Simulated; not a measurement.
# BaCrO3, PBE with spin-orbit coupling: a self-consistent calculation at fixed positions

Program: an electronic-structure code (development build), plane waves with its own PAW datasets. The cell is a known structure type with other elements put in, at an estimated volume. It was generated, and needn't be a real material.

## Input

Lengths are in Å, energies in eV and positions fractional. Keys for the starting density, mixing and convergence are left out.

```yaml
crystal:
  lattice:
    - [3.965686, 0.0, 0.0]
    - [0.0, 3.965686, 0.0]
    - [0.0, 0.0, 3.965686]
  atoms:
    - { symbol: Ba, position: [0.5, 0.5, 0.5] }
    - { symbol: Cr, position: [0.0, 0.0, 0.0], spin: 3, spin_axis: [-0.15745, -0.18072, -0.97085] }
    - { symbol: O, position: [0.0, 0.0, 0.5] }
    - { symbol: O, position: [0.5, 0.0, 0.0] }
    - { symbol: O, position: [0.0, 0.5, 0.0] }
kpoints:
  mp_grid: { grid: [5, 5, 5], shift: [0.0, 0.0, 0.0] }
magnetization:
  noncollinear: true
  spin_orbit: true
scf:
  occupations: { method: fermi_dirac, width: 0.0148 }
hamiltonian:
  pseudopotentials: { kind: paw_fr }
  xc: pbe
basis:
  ecutwfc: 420
```

## Result

- Free energy: -11038.4711 eV per cell, -2207.6942 eV per atom (its zero depends on the PAW datasets)
- Energy extrapolated to zero smearing: -11038.4690 eV per cell
- Valence electrons: 42
- k-points at the start of the run: 63
- Spin: spinor wavefunctions
- Total spin moment of the cell: about (-0.3, -0.4, -1.9) μB

Electrons near each atom are the smooth valence density's integral over a sphere (radii in Å: Ba 1.40, Cr 1.40, O 0.95). The spheres may overlap, only waves up to 11 Å⁻¹ are summed, and the values aren't ionic charges. The spin moments are the program's own, under a smooth weight round each atom that overlaps its neighbours', so an atom can show some of a neighbour's spin and they needn't add up to the total.

| Atom | Electrons | Spin moment (x, y, z), μB |
|---|---|---|
| Ba 1 | 7.45 | 0.00, 0.00, 0.00 |
| Cr 2 | 14.02 | -0.28, -0.32, -1.72 |
| O 3 | 5.66 | -0.03, -0.03, -0.16 |
| O 4 | 5.66 | -0.03, -0.03, -0.16 |
| O 5 | 5.66 | -0.03, -0.03, -0.16 |

Long-wave Fourier components of the smooth valence density, as the integral over the cell of the density times exp(-iG·r), in electrons:

| h k l | d, Å | Re | Im |
|---|---|---|---|
| 0 0 1 | 3.966 | 10.6 | 0.00 |
| 0 1 0 | 3.966 | 10.6 | 0.00 |
| 1 0 0 | 3.966 | 10.6 | 0.00 |
| 0 1 1 | 2.804 | 7.49 | 0.00 |
| 0 1 -1 | 2.804 | 7.49 | 0.00 |
| 1 0 1 | 2.804 | 7.49 | 0.00 |
| 1 0 -1 | 2.804 | 7.49 | 0.00 |
| 1 1 0 | 2.804 | 7.49 | 0.00 |
| 1 -1 0 | 2.804 | 7.49 | 0.00 |
| 1 1 1 | 2.290 | -4.96 | 0.00 |
| 1 1 -1 | 2.290 | -4.96 | 0.00 |
| 1 -1 1 | 2.290 | -4.96 | 0.00 |
| 1 -1 -1 | 2.290 | -4.96 | 0.00 |
| 0 0 2 | 1.983 | 16.3 | 0.00 |

This state isn't known to be the ground state.
